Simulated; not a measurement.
# La2O6Ni2, r2SCAN: a self-consistent calculation at fixed positions

Program: an electronic-structure code (development build), plane waves with its own PAW datasets. The cell is a known structure type with other elements put in, at an estimated volume. It was generated, and needn't be a real material.

## Input

Lengths are in Å, energies in eV and positions fractional. Keys for the starting density, mixing and convergence are left out.

```yaml
crystal:
  lattice:
    - [2.68101243, 1.54787918, 4.31368763]
    - [-2.68101243, 1.54787918, 4.31368763]
    - [0.0, -3.09576823, 4.31368763]
  atoms:
    - { symbol: La, position: [0.75, 0.75, 0.75] }
    - { symbol: La, position: [0.25, 0.25, 0.25] }
    - { symbol: O, position: [0.8067, 0.6933, 0.25] }
    - { symbol: O, position: [0.25, 0.8067, 0.6933] }
    - { symbol: O, position: [0.6933, 0.25, 0.8067] }
    - { symbol: O, position: [0.1933, 0.3067, 0.75] }
    - { symbol: O, position: [0.75, 0.1933, 0.3067] }
    - { symbol: O, position: [0.3067, 0.75, 0.1933] }
    - { symbol: Ni, position: [0.0, 0.0, 0.0] }
    - { symbol: Ni, position: [0.5, 0.5, 0.5] }
kpoints:
  mp_grid: { grid: [4, 4, 4], shift: [0.5, 0.5, 0.5] }
magnetization:
  spin_polarized: false
scf:
  occupations: { method: fermi_dirac }
  lower_state_search: "off"
hamiltonian:
  pseudopotentials: { kind: paw }
  xc: r2scan
basis:
  ecutwfc: 500
```

## Result

- Free energy: -27640.2136 eV per cell, -2764.0214 eV per atom (its zero depends on the PAW datasets)
- Energy extrapolated to zero smearing: -27640.1631 eV per cell
- Valence electrons: 94
- k-points at the start of the run: 10
- Spin: not polarised

Electrons near each atom are the smooth valence density's integral over a sphere (radii in Å: La 1.40, O 0.95, Ni 1.38). The spheres may overlap, only waves up to 11 Å⁻¹ are summed, and the values aren't ionic charges.

| Atom | Electrons |
|---|---|
| La 1 | 8.28 |
| La 2 | 8.28 |
| O 3 | 5.76 |
| O 4 | 5.76 |
| O 5 | 5.76 |
| O 6 | 5.76 |
| O 7 | 5.76 |
| O 8 | 5.76 |
| Ni 9 | 18.79 |
| Ni 10 | 18.79 |

Long-wave Fourier components of the smooth valence density, as its integral over the cell times exp(-iG·r), in electrons:

| h k l | d, Å | Re | Im |
|---|---|---|---|
| 1 1 0 | 3.773 | 27.1 | 0.00 |
| 0 1 1 | 3.773 | 27.1 | 0.00 |
| 1 0 1 | 3.773 | 27.1 | 0.00 |
| 0 1 -1 | 2.681 | 22.6 | 0.00 |
| 1 0 -1 | 2.681 | 22.6 | 0.00 |
| 1 -1 0 | 2.681 | 22.6 | 0.00 |
| 1 1 2 | 2.655 | 24.4 | 0.00 |
| 1 2 1 | 2.655 | 24.4 | 0.00 |
| 2 1 1 | 2.655 | 24.4 | 0.00 |
| 1 2 0 | 2.277 | 9.73 | 0.00 |
| 0 1 2 | 2.277 | 9.73 | 0.00 |
| 0 2 1 | 2.277 | -9.73 | 0.00 |
| 1 0 2 | 2.277 | -9.73 | 0.00 |
| 2 1 0 | 2.277 | -9.73 | 0.00 |

This state isn't known to be the ground state.
